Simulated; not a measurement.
# CIH3, r2SCAN: a self-consistent calculation at fixed positions

Program: an electronic-structure code (development build), plane waves with its own PAW datasets. The system is an isolated atom, molecule or cluster in a periodic box.

## Input

Lengths are in Å, energies in eV and positions fractional. Keys for the starting density, mixing and convergence are left out.

```yaml
crystal:
  lattice:
    - [11.033666, 0.0, 0.0]
    - [0.0, 10.578597, 0.0]
    - [0.0, 0.0, 11.456116]
  atoms:
    - { symbol: C, position: [0.50290453, 0.496359259, 0.461307484] }
    - { symbol: I, position: [0.407187883, 0.424704248, 0.607827359] }
    - { symbol: H, position: [0.512057294, 0.429773328, 0.392172641] }
    - { symbol: H, position: [0.592812117, 0.535589179, 0.485714633] }
    - { symbol: H, position: [0.451788752, 0.575295752, 0.42436242] }
kpoints:
  mp_grid: { grid: [1, 1, 1], shift: [0.0, 0.0, 0.0] }
magnetization:
  spin_polarized: true
scf:
  occupations: { method: gaussian, width: 0.028 }
hamiltonian:
  pseudopotentials: { kind: paw }
  xc: r2scan
total_charge: 1
basis:
  ecutwfc: 500
```

## Result

- Free energy: -7820.2887 eV per cell, -1564.0577 eV per atom (its zero depends on the PAW datasets)
- Energy extrapolated to zero smearing: -7820.2887 eV per cell
- Valence electrons: 23
- k-points at the start of the run: 1
- Spin: collinear
- Total spin moment of the cell: about 1.0 μB

Electrons near each atom are the smooth valence density's integral over a sphere (radii in Å: C 1.06, I 1.40, H 0.66). The spheres may overlap, only waves up to 11 Å⁻¹ are summed, and the values aren't ionic charges. The spin moments are the program's own, from other spheres that don't overlap.

| Atom | Electrons | Spin moment, μB |
|---|---|---|
| C 1 | 4.37 | 0.00 |
| I 2 | 14.85 | 0.27 |
| H 3 | 0.89 | 0.00 |
| H 4 | 0.83 | 0.01 |
| H 5 | 0.84 | 0.02 |

Long-wave Fourier components of the smooth valence density, as its integral over the cell times exp(-iG·r), in electrons:

| h k l | d, Å | Re | Im |
|---|---|---|---|
| 0 0 1 | 11.456 | -18.3 | 7.89 |
| 1 0 0 | 11.034 | -19.4 | -8.28 |
| 0 1 0 | 10.579 | -20.1 | -6.98 |
| 1 0 1 | 7.947 | 20.7 | 0.08 |
| 1 0 -1 | 7.947 | 10.4 | 12.2 |
| 0 1 1 | 7.772 | 20.3 | -1.39 |
| 0 1 -1 | 7.772 | 11.9 | 11.8 |
| 1 1 0 | 7.636 | 13.3 | 12.6 |
| 1 -1 0 | 7.636 | 20.8 | 1.38 |
| 1 1 1 | 6.354 | -18.6 | -6.59 |
| 1 1 -1 | 6.354 | -3.15 | -12.1 |
| 1 -1 1 | 6.354 | -17.6 | 6.39 |
| 1 -1 -1 | 6.354 | -15.5 | -8.36 |
| 0 0 2 | 5.728 | 7.60 | -10.5 |

This state isn't known to be the ground state.
